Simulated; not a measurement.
# S, PBE: a self-consistent calculation at fixed positions

Program: an electronic-structure code (development build), plane waves with its own PAW datasets. The system is an isolated atom, molecule or cluster in a periodic box.

## Input

Lengths are in Å, energies in eV and positions fractional. Keys for the starting density, mixing and convergence are left out.

```yaml
crystal:
  lattice:
    - [8.025749, 0.0, 0.0]
    - [0.0, 6.38158, 0.0]
    - [0.0, 0.0, 8.235411]
  atoms:
    - { symbol: S, position: [0.092243, 0.741027, 0.423935] }
kpoints:
  mp_grid: { grid: [1, 1, 1], shift: [0.0, 0.0, 0.0] }
magnetization:
  spin_polarized: false
scf:
  occupations: { method: fermi_dirac }
  lower_state_search: "off"
hamiltonian:
  pseudopotentials: { kind: paw }
  xc: pbe
basis:
  ecutwfc: 420
```

## Result

- Free energy: -898.3290 eV per cell, -898.3290 eV per atom (its zero depends on the PAW datasets)
- Energy extrapolated to zero smearing: -898.1381 eV per cell
- Valence electrons: 6
- k-points at the start of the run: 1
- Spin: not polarised

Electrons near each atom are the smooth valence density's integral over a sphere (radii in Å: S 1.32). The spheres may overlap, only waves up to 11 Å⁻¹ are summed, and the values aren't ionic charges.

| Atom | Electrons |
|---|---|
| S 1 | 4.70 |

Long-wave Fourier components of the smooth valence density, as its integral over the cell times exp(-iG·r), in electrons:

| h k l | d, Å | Re | Im |
|---|---|---|---|
| 0 0 1 | 8.235 | -4.71 | -2.44 |
| 1 0 0 | 8.026 | 4.41 | -2.89 |
| 0 1 0 | 6.382 | -0.28 | 4.90 |
| 1 0 1 | 5.748 | -4.65 | 0.47 |
| 1 0 -1 | 5.748 | -2.30 | 4.07 |
| 0 1 1 | 5.044 | 2.22 | -3.75 |
| 0 1 -1 | 5.044 | -1.78 | -3.97 |
| 1 1 0 | 4.995 | 2.16 | 3.75 |
| 1 -1 0 | 4.995 | -2.57 | -3.48 |
| 1 1 1 | 4.271 | -0.17 | -3.85 |
| 1 1 -1 | 4.271 | -3.24 | -2.08 |
| 1 -1 1 | 4.271 | 0.61 | 3.80 |
| 1 -1 -1 | 4.271 | 3.46 | 1.70 |
| 0 0 2 | 4.118 | 2.14 | 3.04 |

This state isn't known to be the ground state.
